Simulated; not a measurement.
# Ge4Ca2Be4, a composed functional: a self-consistent calculation at fixed positions

Program: an electronic-structure code (development build), plane waves with its own PAW datasets. The cell is disordered. It was generated, and needn't be a real material.

## Input

Lengths are in Å, energies in eV and positions fractional. Keys for the starting density, mixing and convergence are left out.

```yaml
crystal:
  lattice:
    - [5.510101, -0.426046, 0.626379]
    - [0.24292, 5.59223, 0.108373]
    - [-0.202451, -1.827547, 5.283522]
  atoms:
    - { symbol: Ge, position: [0.985548, 0.963978, 0.014365] }
    - { symbol: Ge, position: [0.622956, 0.350466, 0.87654] }
    - { symbol: Ca, position: [0.003371, 0.504817, 0.610502] }
    - { symbol: Ca, position: [0.52058, 0.580992, 0.383652] }
    - { symbol: Be, position: [0.712048, 0.93637, 0.729066] }
    - { symbol: Be, position: [0.218911, 0.250756, 0.867332] }
    - { symbol: Ge, position: [0.665407, 0.071396, 0.373907] }
    - { symbol: Ge, position: [0.433661, 0.772144, 0.981521] }
    - { symbol: Be, position: [0.281347, 0.144134, 0.275732] }
    - { symbol: Be, position: [0.110268, 0.800229, 0.317279] }
kpoints:
  mp_grid: { grid: [3, 4, 4], shift: [0.5, 0.0, 0.5] }
magnetization:
  spin_polarized: false
scf:
  occupations: { method: gaussian, width: 0.0164 }
  lower_state_search: "off"
hamiltonian:
  pseudopotentials: { kind: paw }
  xc: { exchange: r2scan, correlation: pbe }
basis:
  ecutwfc: 500
```

## Result

- Free energy: -21220.4276 eV per cell, -2122.0428 eV per atom (its zero depends on the PAW datasets)
- Energy extrapolated to zero smearing: -21220.4274 eV per cell
- Valence electrons: 84
- k-points at the start of the run: 24
- Spin: not polarised

Electrons near each atom are the smooth valence density's integral over a sphere (radii in Å: Ge 1.40, Ca 1.40, Be 1.31). The spheres may overlap, only waves up to 11 Å⁻¹ are summed, and the values aren't ionic charges.

| Atom | Electrons |
|---|---|
| Ge 1 | 13.26 |
| Ge 2 | 13.18 |
| Ca 3 | 8.66 |
| Ca 4 | 8.69 |
| Be 5 | 2.04 |
| Be 6 | 1.61 |
| Ge 7 | 13.11 |
| Ge 8 | 13.14 |
| Be 9 | 2.00 |
| Be 10 | 1.79 |

Long-wave Fourier components of the smooth valence density, as its integral over the cell times exp(-iG·r), in electrons:

| h k l | d, Å | Re | Im |
|---|---|---|---|
| 1 0 0 | 5.537 | -13.3 | 14.0 |
| 0 1 0 | 5.324 | 4.97 | 3.20 |
| 0 0 1 | 5.298 | 12.3 | -0.33 |
| 0 1 -1 | 4.515 | 6.02 | 20.3 |
| 1 0 1 | 4.013 | -0.34 | -0.85 |
| 1 -1 0 | 3.841 | -4.68 | 4.92 |
| 1 1 0 | 3.834 | 20.5 | 2.69 |
| 1 0 -1 | 3.666 | -1.88 | -9.58 |
| 1 -1 1 | 3.642 | 21.1 | -9.53 |
| 1 1 -1 | 3.372 | 16.5 | -9.56 |
| 0 1 1 | 3.283 | 12.5 | -5.21 |
| 1 1 1 | 2.894 | 23.7 | -10.1 |
| 2 0 0 | 2.768 | 20.3 | -11.0 |
| 1 -1 -1 | 2.758 | 0.18 | -1.67 |

This state isn't known to be the ground state.
